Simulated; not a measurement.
# PuCs2Cl4O2, PBEsol +U: a self-consistent calculation at fixed positions

Program: an electronic-structure code (development build), plane waves with its own PAW datasets. The cell matches entry 2217032 of the Crystallography Open Database, at 1.000 times its volume per atom.

## Input

Lengths are in Å, energies in eV and positions fractional. Keys for the starting density, mixing and convergence are left out.

```yaml
crystal:
  lattice:
    - [5.97445, 3.8643, 0.0]
    - [5.97445, -3.8643, 0.0]
    - [0.64882, 0.0, -5.749]
  atoms:
    - { symbol: Pu, position: [0.0, 0.0, 0.0] }
    - { symbol: Cs, position: [0.34147, 0.34147, 0.30399] }
    - { symbol: Cs, position: [0.65853, 0.65853, 0.69601] }
    - { symbol: Cl, position: [0.6476, 0.14538, 0.78633] }
    - { symbol: Cl, position: [0.85462, 0.3524, 0.21367] }
    - { symbol: Cl, position: [0.3524, 0.85462, 0.21367] }
    - { symbol: Cl, position: [0.14538, 0.6476, 0.78633] }
    - { symbol: O, position: [0.1124, 0.1124, 0.7778] }
    - { symbol: O, position: [0.8876, 0.8876, 0.2222] }
kpoints:
  mp_grid: { grid: [3, 3, 3], shift: [0.5, 0.5, 0.5] }
magnetization:
  spin_polarized: true
scf:
  occupations: { method: cold, width: 0.244 }
hamiltonian:
  pseudopotentials: { kind: paw }
  xc: pbesol
  hubbard:
    projectors: all-electron-ortho-atomic
    sites: [{ species: Pu, l: f, u_eff: 2.2 }]
    double_counting: amf
basis:
  ecutwfc: 420
```

## Result

- Free energy: -31430.8339 eV per cell, -3492.3149 eV per atom (its zero depends on the PAW datasets)
- Energy extrapolated to zero smearing: -31430.8339 eV per cell
- Valence electrons: 74
- k-points at the start of the run: 14 (the crystal's symmetry wasn't imposed)
- Spin: collinear
- Total spin moment of the cell: about 2.0 μB

Electrons near each atom are the smooth valence density's integral over a sphere (radii in Å: Pu 1.40, Cs 1.40, Cl 1.28, O 0.95). The spheres may overlap, only waves up to 11 Å⁻¹ are summed, and the values aren't ionic charges. The spin moments are the program's own, from other spheres that don't overlap.

| Atom | Electrons | Spin moment, μB |
|---|---|---|
| Pu 1 | 14.57 | 1.43 |
| Cs 2 | 6.68 | 0.00 |
| Cs 3 | 6.68 | 0.00 |
| Cl 4 | 6.21 | 0.01 |
| Cl 5 | 6.21 | 0.01 |
| Cl 6 | 6.21 | 0.01 |
| Cl 7 | 6.21 | 0.01 |
| O 8 | 5.78 | -0.02 |
| O 9 | 5.78 | -0.02 |

Eigenvalues of the Hubbard occupation matrices (spin up; spin down):

- Pu 1 5f: 0.08 0.09 0.32 0.32 0.66 1.00 1.00; 0.00 0.04 0.10 0.10 0.30 0.31 0.65

Long-wave Fourier components of the smooth valence density, as the integral over the cell of the density times exp(-iG·r), in electrons:

| h k l | d, Å | Re | Im |
|---|---|---|---|
| 0 1 0 | 6.477 | 14.4 | 0.00 |
| 1 0 0 | 6.477 | 14.4 | 0.00 |
| 1 1 0 | 5.937 | 15.4 | 0.00 |
| 0 0 1 | 5.749 | 15.5 | 0.00 |
| 0 1 1 | 4.437 | 12.3 | 0.00 |
| 1 0 1 | 4.437 | 12.3 | 0.00 |
| 1 1 1 | 4.383 | 13.1 | 0.00 |
| 0 1 -1 | 4.175 | 14.6 | 0.00 |
| 1 0 -1 | 4.175 | 14.6 | 0.00 |
| 1 1 -1 | 3.916 | 12.3 | 0.00 |
| 1 -1 0 | 3.864 | 9.81 | 0.00 |
| 1 2 0 | 3.523 | 11.6 | 0.00 |
| 2 1 0 | 3.523 | 11.6 | 0.00 |
| 0 2 0 | 3.239 | 2.47 | 0.00 |

This state isn't known to be the ground state. An open f shell has many self-consistent states, and a run often ends in a higher one.
